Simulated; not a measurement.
# In2Pt2O6, r2SCAN: a self-consistent calculation at fixed positions

Program: an electronic-structure code (development build), plane waves with its own PAW datasets. The cell is a known structure type with other elements put in, then strained and with its atoms displaced. It was generated, and needn't be a real material.

## Input

Lengths are in Å, energies in eV and positions fractional. Keys for the starting density, mixing and convergence are left out.

```yaml
crystal:
  lattice:
    - [3.364422, 0.016901, 0.020162]
    - [-1.667575, 2.893103, 0.02167]
    - [0.073783, 0.134166, 12.208914]
  atoms:
    - { symbol: In, position: [0.059566, 0.944074, 0.021743] }
    - { symbol: In, position: [0.981113, 0.931332, 0.493901] }
    - { symbol: Pt, position: [0.688607, 0.312911, 0.243783] }
    - { symbol: Pt, position: [0.311426, 0.575006, 0.759299] }
    - { symbol: O, position: [0.635445, 0.359317, 0.098059] }
    - { symbol: O, position: [0.345406, 0.636258, 0.596763] }
    - { symbol: O, position: [0.692246, 0.367511, 0.420048] }
    - { symbol: O, position: [0.351958, 0.659635, 0.91535] }
    - { symbol: O, position: [0.070532, 0.992424, 0.231651] }
    - { symbol: O, position: [0.038577, 0.997382, 0.753007] }
kpoints:
  mp_grid: { grid: [6, 6, 2], shift: [0.5, 0.0, 0.5] }
magnetization:
  spin_polarized: false
scf:
  occupations: { method: gaussian, width: 0.0491 }
  lower_state_search: "off"
hamiltonian:
  pseudopotentials: { kind: paw }
  xc: r2scan
basis:
  ecutwfc: 500
```

## Result

- Free energy: -39698.3482 eV per cell, -3969.8348 eV per atom (its zero depends on the PAW datasets)
- Energy extrapolated to zero smearing: -39698.3444 eV per cell
- Valence electrons: 98
- k-points at the start of the run: 36
- Spin: not polarised

Electrons near each atom are the smooth valence density's integral over a sphere (radii in Å: In 1.40, Pt 1.40, O 0.95). The spheres may overlap, only waves up to 11 Å⁻¹ are summed, and the values aren't ionic charges.

| Atom | Electrons |
|---|---|
| In 1 | 11.76 |
| In 2 | 11.69 |
| Pt 3 | 17.97 |
| Pt 4 | 18.04 |
| O 5 | 5.98 |
| O 6 | 5.71 |
| O 7 | 5.79 |
| O 8 | 5.73 |
| O 9 | 5.89 |
| O 10 | 5.98 |

Long-wave Fourier components of the smooth valence density, as its integral over the cell times exp(-iG·r), in electrons:

| h k l | d, Å | Re | Im |
|---|---|---|---|
| 0 0 1 | 12.206 | 2.24 | -2.01 |
| 0 0 2 | 6.103 | -11.0 | -3.51 |
| 0 0 3 | 4.069 | -7.16 | -4.68 |
| 0 0 4 | 3.051 | 32.6 | 0.17 |
| 1 0 0 | 2.923 | 4.86 | -4.29 |
| 0 1 0 | 2.901 | -2.19 | 1.32 |
| 1 -1 0 | 2.898 | 6.89 | -7.15 |
| 1 0 1 | 2.856 | 24.0 | -5.88 |
| 0 1 1 | 2.836 | -19.9 | -6.26 |
| 1 0 -1 | 2.829 | -26.8 | -3.70 |
| 1 -1 -1 | 2.820 | 26.9 | -8.13 |
| 1 -1 1 | 2.819 | -28.0 | 3.18 |
| 0 1 -1 | 2.808 | 21.1 | 6.03 |
| 1 0 2 | 2.658 | 8.63 | 0.59 |

This state isn't known to be the ground state.
